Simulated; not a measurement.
# LaOs, a composed functional: a self-consistent calculation at fixed positions

Program: an electronic-structure code (development build), plane waves with its own PAW datasets. The cell is a known structure type with other elements put in, at an estimated volume. It was generated, and needn't be a real material.

## Input

Lengths are in Å, energies in eV and positions fractional. Keys for the starting density, mixing and convergence are left out.

```yaml
crystal:
  lattice:
    - [0.0, 2.864675, 2.864675]
    - [2.864675, 0.0, 2.864675]
    - [2.864675, 2.864675, 0.0]
  atoms:
    - { symbol: La, position: [0.0, 0.0, 0.0] }
    - { symbol: Os, position: [0.5, 0.5, 0.5] }
kpoints:
  mp_grid: { grid: [5, 5, 5], shift: [0.0, 0.0, 0.0] }
magnetization:
  spin_polarized: false
scf:
  occupations: { method: fermi_dirac }
  lower_state_search: "off"
hamiltonian:
  pseudopotentials: { kind: paw }
  xc:
    exchange: { pbe: { weight: 1.0, kappa: 0.926, mu: 0.2003 } }
    correlation: pbesol
basis:
  ecutwfc: 420
```

## Result

- Free energy: -17615.5843 eV per cell, -8807.7921 eV per atom (its zero depends on the PAW datasets)
- Energy extrapolated to zero smearing: -17615.5136 eV per cell
- Valence electrons: 27
- k-points at the start of the run: 10
- Spin: not polarised

Electrons near each atom are the smooth valence density's integral over a sphere (radii in Å: La 1.40, Os 1.40). The spheres may overlap, only waves up to 11 Å⁻¹ are summed, and the values aren't ionic charges.

| Atom | Electrons |
|---|---|
| La 1 | 8.55 |
| Os 2 | 14.93 |

Long-wave Fourier components of the smooth valence density, as its integral over the cell times exp(-iG·r), in electrons:

| h k l | d, Å | Re | Im |
|---|---|---|---|
| 0 0 1 | 3.308 | -5.32 | 0.00 |
| 0 1 0 | 3.308 | -5.32 | 0.00 |
| 1 0 0 | 3.308 | -5.32 | 0.00 |
| 1 1 1 | 3.308 | -5.32 | 0.00 |
| 0 1 1 | 2.865 | 12.4 | 0.00 |
| 1 0 1 | 2.865 | 12.4 | 0.00 |
| 1 1 0 | 2.865 | 12.4 | 0.00 |
| 0 1 -1 | 2.026 | 6.71 | 0.00 |
| 1 0 -1 | 2.026 | 6.71 | 0.00 |
| 1 1 2 | 2.026 | 6.71 | 0.00 |
| 1 2 1 | 2.026 | 6.71 | 0.00 |
| 1 -1 0 | 2.026 | 6.71 | 0.00 |
| 2 1 1 | 2.026 | 6.71 | 0.00 |
| 1 1 -1 | 1.728 | -3.09 | 0.00 |

This state isn't known to be the ground state.
